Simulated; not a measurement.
# Li8Ge8, a composed functional: a self-consistent calculation at fixed positions

Program: an electronic-structure code (development build), plane waves with its own PAW datasets. The cell is a known structure type with other elements put in, then strained and with its atoms displaced. It was generated, and needn't be a real material.

## Input

Lengths are in Å, energies in eV and positions fractional. Keys for the starting density, mixing and convergence are left out.

```yaml
crystal:
  lattice:
    - [5.484708, 0.008832, 0.066804]
    - [0.007816, 4.815275, -0.007766]
    - [0.839127, -0.013038, 8.67258]
  atoms:
    - { symbol: Li, position: [0.890923, 0.362655, 0.313717] }
    - { symbol: Li, position: [0.611492, 0.873823, 0.161327] }
    - { symbol: Li, position: [0.108826, 0.599684, 0.674143] }
    - { symbol: Li, position: [0.383143, 0.11079, 0.861068] }
    - { symbol: Li, position: [0.206943, 0.628384, 0.022078] }
    - { symbol: Li, position: [0.28455, 0.139656, 0.471656] }
    - { symbol: Li, position: [0.816658, 0.363142, 0.977981] }
    - { symbol: Li, position: [0.697056, 0.842911, 0.530316] }
    - { symbol: Ge, position: [0.008993, 0.89667, 0.303951] }
    - { symbol: Ge, position: [0.471057, 0.404612, 0.193209] }
    - { symbol: Ge, position: [0.970939, 0.103036, 0.696148] }
    - { symbol: Ge, position: [0.498878, 0.59568, 0.808504] }
    - { symbol: Ge, position: [0.170088, 0.105345, 0.105867] }
    - { symbol: Ge, position: [0.292225, 0.654843, 0.379574] }
    - { symbol: Ge, position: [0.799151, 0.876253, 0.893268] }
    - { symbol: Ge, position: [0.661726, 0.374593, 0.604435] }
kpoints:
  mp_grid: { grid: [4, 4, 2], shift: [0.0, 0.5, 0.5] }
magnetization:
  spin_polarized: false
scf:
  occupations: { method: fermi_dirac, width: 0.1381 }
  lower_state_search: "off"
hamiltonian:
  pseudopotentials: { kind: paw }
  xc: { exchange: { rpbe: 0.27, rpw86: 0.73 }, correlation: lda }
basis:
  ecutwfc: 420
```

## Result

- Free energy: -36503.9716 eV per cell, -2281.4982 eV per atom (its zero depends on the PAW datasets)
- Energy extrapolated to zero smearing: -36503.7779 eV per cell
- Valence electrons: 136
- k-points at the start of the run: 16
- Spin: not polarised

Electrons near each atom are the smooth valence density's integral over a sphere (radii in Å: Li 1.40, Ge 1.40). The spheres may overlap, only waves up to 11 Å⁻¹ are summed, and the values aren't ionic charges.

| Atom | Electrons |
|---|---|
| Li 1 | 3.03 |
| Li 2 | 3.03 |
| Li 3 | 2.96 |
| Li 4 | 3.06 |
| Li 5 | 3.16 |
| Li 6 | 3.05 |
| Li 7 | 3.06 |
| Li 8 | 3.04 |
| Ge 9 | 13.73 |
| Ge 10 | 13.38 |
| Ge 11 | 13.39 |
| Ge 12 | 13.43 |
| Ge 13 | 13.53 |
| Ge 14 | 13.60 |
| Ge 15 | 13.44 |
| Ge 16 | 13.35 |

Long-wave Fourier components of the smooth valence density, as its integral over the cell times exp(-iG·r), in electrons:

| h k l | d, Å | Re | Im |
|---|---|---|---|
| 0 0 1 | 8.662 | 2.21 | -1.29 |
| 1 0 0 | 5.453 | 0.37 | -1.51 |
| 1 0 1 | 4.858 | -30.9 | -3.61 |
| 0 1 0 | 4.815 | 1.79 | 2.29 |
| 1 0 -1 | 4.404 | 25.2 | 2.63 |
| 0 0 2 | 4.331 | -21.8 | 0.53 |
| 0 1 -1 | 4.215 | 6.92 | 1.39 |
| 0 1 1 | 4.203 | 12.1 | -1.12 |
| 1 1 0 | 3.616 | 42.4 | 1.90 |
| 1 -1 0 | 3.603 | 38.0 | 2.12 |
| 1 0 2 | 3.586 | 0.30 | 2.15 |
| 1 1 1 | 3.422 | -6.64 | -2.36 |
| 1 -1 1 | 3.418 | 4.34 | 4.34 |
| 1 1 -1 | 3.257 | -26.9 | -0.18 |

This state isn't known to be the ground state.
